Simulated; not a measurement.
# Rb2PtS2, PBE: a self-consistent calculation at fixed positions

Program: an electronic-structure code (development build), plane waves with its own PAW datasets. The cell is a known structure type with other elements put in, at an estimated volume. It was generated, and needn't be a real material.

## Input

Lengths are in Å, energies in eV and positions fractional. Keys for the starting density, mixing and convergence are left out.

```yaml
crystal:
  lattice:
    - [0.0, 0.0, 3.738839]
    - [4.879237, -3.686766, 1.869419]
    - [4.879237, 3.686766, -1.869419]
  atoms:
    - { symbol: Rb, position: [0.5, 0.692, 0.692] }
    - { symbol: Rb, position: [0.5, 0.308, 0.308] }
    - { symbol: Pt, position: [0.0, 0.0, 0.0] }
    - { symbol: S, position: [0.716, 0.784, 0.216] }
    - { symbol: S, position: [0.284, 0.216, 0.784] }
kpoints:
  mp_grid: { grid: [5, 3, 3], shift: [0.5, 0.0, 0.0] }
magnetization:
  spin_polarized: false
scf:
  occupations: { method: fermi_dirac }
  lower_state_search: "off"
hamiltonian:
  pseudopotentials: { kind: paw }
  xc: pbe
basis:
  ecutwfc: 420
```

## Result

- Free energy: -20866.3427 eV per cell, -4173.2685 eV per atom (its zero depends on the PAW datasets)
- Energy extrapolated to zero smearing: -20866.3421 eV per cell
- Valence electrons: 48
- k-points at the start of the run: 16
- Spin: not polarised

Electrons near each atom are the smooth valence density's integral over a sphere (radii in Å: Rb 1.40, Pt 1.40, S 1.32). The spheres may overlap, only waves up to 11 Å⁻¹ are summed, and the values aren't ionic charges.

| Atom | Electrons |
|---|---|
| Rb 1 | 7.48 |
| Rb 2 | 7.48 |
| Pt 3 | 16.96 |
| S 4 | 5.34 |
| S 5 | 5.34 |

Long-wave Fourier components of the smooth valence density, as its integral over the cell times exp(-iG·r), in electrons:

| h k l | d, Å | Re | Im |
|---|---|---|---|
| 0 0 1 | 5.883 | 12.7 | 0.00 |
| 0 1 0 | 5.883 | 12.7 | 0.00 |
| 0 1 1 | 4.879 | 14.1 | 0.00 |
| 0 1 -1 | 3.687 | 16.7 | 0.00 |
| 1 1 0 | 3.491 | 9.11 | 0.00 |
| 1 0 -1 | 3.491 | 9.11 | 0.00 |
| 1 0 0 | 3.335 | 1.21 | 0.00 |
| 1 1 -1 | 3.335 | 1.21 | 0.00 |
| 0 1 2 | 2.976 | 19.0 | 0.00 |
| 0 2 1 | 2.976 | 19.0 | 0.00 |
| 0 0 2 | 2.942 | -0.05 | 0.00 |
| 0 2 0 | 2.942 | -0.05 | 0.00 |
| 1 1 1 | 2.753 | 14.6 | 0.00 |
| 1 -1 -1 | 2.753 | 14.6 | 0.00 |

This state isn't known to be the ground state.
